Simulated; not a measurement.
# Tb2O8Br2Bi4, r2SCAN: a self-consistent calculation at fixed positions

Program: an electronic-structure code (development build), plane waves with its own PAW datasets. The cell is a slab in vacuum. It was generated, and needn't be a real material.

## Input

Lengths are in Å, energies in eV and positions fractional. Keys for the starting density, mixing and convergence are left out.

```yaml
crystal:
  lattice:
    - [9.345459, 0.0, 0.0]
    - [0.007323, 3.990465, 0.0]
    - [0.0, 0.0, 23.26250267]
  atoms:
    - { symbol: Tb, position: [0.022991, 0.942883, 0.37751935] }
    - { symbol: Tb, position: [0.987587, 0.054746, 0.54269191] }
    - { symbol: O, position: [0.853173, 0.590957, 0.36641816] }
    - { symbol: O, position: [0.869951, 0.490513, 0.54884198] }
    - { symbol: O, position: [0.878314, 0.049083, 0.45883128] }
    - { symbol: O, position: [0.862039, 0.048442, 0.62358007] }
    - { symbol: O, position: [0.161245, 0.484432, 0.36967794] }
    - { symbol: O, position: [0.161634, 0.422334, 0.55705815] }
    - { symbol: O, position: [0.148126, 0.972043, 0.46792216] }
    - { symbol: O, position: [0.161713, 0.001959, 0.62807121] }
    - { symbol: Br, position: [0.48783, 0.0624, 0.36539491] }
    - { symbol: Br, position: [0.501898, 0.969219, 0.5454231] }
    - { symbol: Bi, position: [0.722632, 0.53388, 0.45989449] }
    - { symbol: Bi, position: [0.72853, 0.533159, 0.62445025] }
    - { symbol: Bi, position: [0.276028, 0.471529, 0.46485316] }
    - { symbol: Bi, position: [0.276324, 0.44263, 0.63460509] }
kpoints:
  mp_grid: { grid: [2, 5, 1], shift: [0.0, 0.0, 0.0] }
magnetization:
  spin_polarized: false
scf:
  occupations: { method: fermi_dirac, width: 0.0311 }
hamiltonian:
  pseudopotentials: { kind: paw }
  xc: r2scan
efield:
  axis: 3
  dipole_correction: true
basis:
  ecutwfc: 500
```

## Result

- Free energy: -79684.3656 eV per cell, -4980.2728 eV per atom (its zero depends on the PAW datasets)
- Energy extrapolated to zero smearing: -79684.3582 eV per cell
- Valence electrons: 160
- k-points at the start of the run: 6
- Spin: not polarised

Electrons near each atom are the smooth valence density's integral over a sphere (radii in Å: Tb 1.40, O 0.95, Br 1.40, Bi 1.40). The spheres may overlap, only waves up to 11 Å⁻¹ are summed, and the values aren't ionic charges.

| Atom | Electrons |
|---|---|
| Tb 1 | 16.79 |
| Tb 2 | 17.06 |
| O 3 | 5.52 |
| O 4 | 5.72 |
| O 5 | 5.64 |
| O 6 | 5.59 |
| O 7 | 5.55 |
| O 8 | 5.69 |
| O 9 | 5.67 |
| O 10 | 5.60 |
| Br 11 | 5.93 |
| Br 12 | 6.05 |
| Bi 13 | 12.43 |
| Bi 14 | 12.60 |
| Bi 15 | 12.52 |
| Bi 16 | 12.78 |

Long-wave Fourier components of the smooth valence density, as its integral over the cell times exp(-iG·r), in electrons:

| h k l | d, Å | Re | Im |
|---|---|---|---|
| 0 0 1 | 23.262 | -131 | 3.95 |
| 0 0 2 | 11.631 | 63.2 | -5.49 |
| 1 0 0 | 9.345 | 42.1 | -3.76 |
| 1 0 1 | 8.672 | -36.1 | -3.48 |
| 1 0 -1 | 8.672 | -34.8 | 7.63 |
| 0 0 3 | 7.754 | 3.41 | 4.03 |
| 1 0 2 | 7.285 | 20.7 | 7.38 |
| 1 0 -2 | 7.285 | 17.1 | -4.55 |
| 1 0 3 | 5.968 | -3.88 | -2.86 |
| 1 0 -3 | 5.968 | 2.37 | -4.08 |
| 0 0 4 | 5.816 | -34.6 | -0.96 |
| 1 0 4 | 4.938 | -7.29 | -9.34 |
| 1 0 -4 | 4.938 | -13.5 | 13.5 |
| 2 0 0 | 4.673 | -14.2 | 0.91 |

This state isn't known to be the ground state.
